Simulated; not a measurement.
# Te, a composed functional: a self-consistent calculation at fixed positions

Program: an electronic-structure code (development build), plane waves with its own PAW datasets. The system is an isolated atom, molecule or cluster in a periodic box.

## Input

Lengths are in Å, energies in eV and positions fractional. Keys for the starting density, mixing and convergence are left out.

```yaml
crystal:
  lattice:
    - [11.012239, 0.0, 0.0]
    - [0.0, 10.385844, 0.0]
    - [0.0, 0.0, 8.667449]
  atoms:
    - { symbol: Te, position: [0.287294, 0.725439, 0.06511] }
kpoints:
  mp_grid: { grid: [1, 1, 1], shift: [0.0, 0.0, 0.0] }
magnetization:
  spin_polarized: false
scf:
  occupations: { method: fermi_dirac }
  lower_state_search: "off"
hamiltonian:
  pseudopotentials: { kind: paw }
  xc: { exchange: { rpw86: 0.22, pbe: 0.78 }, correlation: lda }
basis:
  ecutwfc: 420
```

## Result

- Free energy: -7048.7670 eV per cell, -7048.7670 eV per atom (its zero depends on the PAW datasets)
- Energy extrapolated to zero smearing: -7048.5760 eV per cell
- Valence electrons: 16
- k-points at the start of the run: 1
- Spin: not polarised

Electrons near each atom are the smooth valence density's integral over a sphere (radii in Å: Te 1.40). The spheres may overlap, only waves up to 11 Å⁻¹ are summed, and the values aren't ionic charges.

| Atom | Electrons |
|---|---|
| Te 1 | 13.81 |

Long-wave Fourier components of the smooth valence density, as its integral over the cell times exp(-iG·r), in electrons:

| h k l | d, Å | Re | Im |
|---|---|---|---|
| 1 0 0 | 11.012 | -3.53 | -14.8 |
| 0 1 0 | 10.386 | -2.32 | 14.9 |
| 0 0 1 | 8.667 | 13.6 | -5.88 |
| 1 1 0 | 7.556 | 14.4 | -1.15 |
| 1 -1 0 | 7.556 | -13.3 | 5.46 |
| 1 0 1 | 6.811 | -8.45 | -11.3 |
| 1 0 -1 | 6.811 | 2.45 | -13.9 |
| 0 1 1 | 6.655 | 3.53 | 13.6 |
| 0 1 -1 | 6.655 | -7.48 | 11.8 |
| 1 1 1 | 5.695 | 11.8 | -6.29 |
| 1 1 -1 | 5.695 | 12.7 | 4.33 |
| 1 -1 1 | 5.695 | -9.35 | 9.59 |
| 1 -1 -1 | 5.695 | -13.4 | -0.27 |
| 2 0 0 | 5.506 | -11.8 | 5.98 |

This state isn't known to be the ground state.
